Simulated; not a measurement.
# La2Pd2K2O6, PBE: a self-consistent calculation at fixed positions

Program: an electronic-structure code (development build), plane waves with its own PAW datasets. The cell is strained, with displaced atoms. It was generated, and needn't be a real material.

## Input

Lengths are in Å, energies in eV and positions fractional. Keys for the starting density, mixing and convergence are left out.

```yaml
crystal:
  lattice:
    - [0.010072, 4.086018, -0.11299]
    - [6.844508, -2.026041, 0.186222]
    - [1.909634, 0.208327, -7.061869]
  atoms:
    - { symbol: La, position: [0.668377, 0.29491, 0.915047] }
    - { symbol: La, position: [0.344861, 0.697266, 0.065741] }
    - { symbol: Pd, position: [0.053059, 0.023146, 0.190005] }
    - { symbol: Pd, position: [0.988427, 0.994509, 0.77765] }
    - { symbol: K, position: [0.365463, 0.727965, 0.537069] }
    - { symbol: K, position: [0.642196, 0.294952, 0.42173] }
    - { symbol: O, position: [0.847874, 0.687278, 0.860979] }
    - { symbol: O, position: [0.183135, 0.356913, 0.127358] }
    - { symbol: O, position: [0.513033, 0.977336, 0.802952] }
    - { symbol: O, position: [0.512945, 0.996067, 0.183615] }
    - { symbol: O, position: [0.133967, 0.307875, 0.709788] }
    - { symbol: O, position: [0.81384, 0.701718, 0.267358] }
kpoints:
  mp_grid: { grid: [5, 3, 3], shift: [0.5, 0.0, 0.0] }
magnetization:
  spin_polarized: false
scf:
  occupations: { method: fermi_dirac }
  lower_state_search: "off"
hamiltonian:
  pseudopotentials: { kind: paw }
  xc: pbe
basis:
  ecutwfc: 420
```

## Result

- Free energy: -32933.7035 eV per cell, -2744.4753 eV per atom (its zero depends on the PAW datasets)
- Energy extrapolated to zero smearing: -32933.6781 eV per cell
- Valence electrons: 112
- k-points at the start of the run: 23
- Spin: not polarised

Electrons near each atom are the smooth valence density's integral over a sphere (radii in Å: La 1.40, Pd 1.40, K 1.40, O 0.95). The spheres may overlap, only waves up to 11 Å⁻¹ are summed, and the values aren't ionic charges.

| Atom | Electrons |
|---|---|
| La 1 | 8.26 |
| La 2 | 8.37 |
| Pd 3 | 17.41 |
| Pd 4 | 17.58 |
| K 5 | 7.87 |
| K 6 | 7.86 |
| O 7 | 5.62 |
| O 8 | 5.61 |
| O 9 | 5.71 |
| O 10 | 5.69 |
| O 11 | 5.61 |
| O 12 | 5.57 |

Long-wave Fourier components of the smooth valence density, as its integral over the cell times exp(-iG·r), in electrons:

| h k l | d, Å | Re | Im |
|---|---|---|---|
| 0 0 1 | 7.088 | 20.0 | 0.25 |
| 0 1 0 | 6.646 | 25.8 | 0.27 |
| 0 1 1 | 5.570 | 9.78 | 2.42 |
| 0 1 -1 | 4.350 | 6.25 | -2.10 |
| 1 -1 0 | 3.912 | 13.4 | 1.31 |
| 1 0 0 | 3.891 | 12.8 | -1.87 |
| 1 0 1 | 3.606 | 3.36 | 2.87 |
| 0 0 2 | 3.544 | -24.4 | -3.53 |
| 0 1 2 | 3.500 | -26.6 | -2.20 |
| 1 -1 -1 | 3.450 | 10.4 | 0.10 |
| 1 -1 1 | 3.400 | 2.11 | -0.31 |
| 0 2 1 | 3.336 | 4.94 | -1.59 |
| 0 2 0 | 3.323 | 3.81 | 1.55 |
| 1 0 -1 | 3.244 | 10.7 | -4.75 |

This state isn't known to be the ground state.
